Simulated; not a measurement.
# Ru4Sb8, r2SCAN: a self-consistent calculation at fixed positions

Program: an electronic-structure code (development build), plane waves with its own PAW datasets. The cell is disordered. It was generated, and needn't be a real material.

## Input

Lengths are in Å, energies in eV and positions fractional. Keys for the starting density, mixing and convergence are left out.

```yaml
crystal:
  lattice:
    - [6.695385, -0.580104, -0.399156]
    - [0.367467, 6.257599, 0.981405]
    - [0.29682, 0.864593, 6.254542]
  atoms:
    - { symbol: Ru, position: [0.361809, 0.149667, 0.000167] }
    - { symbol: Ru, position: [0.230528, 0.962874, 0.516128] }
    - { symbol: Ru, position: [0.77806, 0.389647, 0.227196] }
    - { symbol: Ru, position: [0.974733, 0.948028, 0.150972] }
    - { symbol: Sb, position: [0.208281, 0.696436, 0.957745] }
    - { symbol: Sb, position: [0.606879, 0.794884, 0.001331] }
    - { symbol: Sb, position: [0.871235, 0.757462, 0.691465] }
    - { symbol: Sb, position: [0.435026, 0.561622, 0.66228] }
    - { symbol: Sb, position: [0.645757, 0.191971, 0.666224] }
    - { symbol: Sb, position: [0.009572, 0.336459, 0.796018] }
    - { symbol: Sb, position: [0.173718, 0.419102, 0.380741] }
    - { symbol: Sb, position: [0.612655, 0.956474, 0.360146] }
kpoints:
  mp_grid: { grid: [3, 3, 3], shift: [0.0, 0.5, 0.0] }
magnetization:
  spin_polarized: false
scf:
  occupations: { method: gaussian, width: 0.1065 }
  lower_state_search: "off"
hamiltonian:
  pseudopotentials: { kind: paw }
  xc: r2scan
basis:
  ecutwfc: 500
```

## Result

- Free energy: -75544.0540 eV per cell, -6295.3378 eV per atom (its zero depends on the PAW datasets)
- Energy extrapolated to zero smearing: -75544.0173 eV per cell
- Valence electrons: 184
- k-points at the start of the run: 14
- Spin: not polarised

Electrons near each atom are the smooth valence density's integral over a sphere (radii in Å: Ru 1.40, Sb 1.40). The spheres may overlap, only waves up to 11 Å⁻¹ are summed, and the values aren't ionic charges.

| Atom | Electrons |
|---|---|
| Ru 1 | 14.96 |
| Ru 2 | 15.01 |
| Ru 3 | 14.88 |
| Ru 4 | 14.92 |
| Sb 5 | 13.32 |
| Sb 6 | 13.36 |
| Sb 7 | 13.30 |
| Sb 8 | 13.29 |
| Sb 9 | 13.29 |
| Sb 10 | 13.27 |
| Sb 11 | 13.19 |
| Sb 12 | 13.36 |

Long-wave Fourier components of the smooth valence density, as its integral over the cell times exp(-iG·r), in electrons:

| h k l | d, Å | Re | Im |
|---|---|---|---|
| 1 0 0 | 6.727 | 0.49 | -2.51 |
| 0 1 0 | 6.068 | 11.6 | 3.72 |
| 0 0 1 | 6.048 | 3.74 | 6.97 |
| 0 1 1 | 5.084 | -2.76 | -4.58 |
| 1 -1 0 | 4.577 | -8.42 | 4.87 |
| 1 0 -1 | 4.528 | -3.08 | 4.48 |
| 1 0 1 | 4.467 | 8.79 | -5.30 |
| 1 1 0 | 4.438 | -7.46 | 3.68 |
| 1 -1 -1 | 4.131 | 4.34 | -3.37 |
| 1 1 1 | 3.985 | -9.51 | -0.60 |
| 0 1 -1 | 3.771 | 6.57 | 18.2 |
| 2 0 0 | 3.364 | -8.97 | -10.6 |
| 1 -1 1 | 3.305 | 3.12 | -0.77 |
| 1 1 -1 | 3.275 | 1.49 | -6.45 |

This state isn't known to be the ground state.
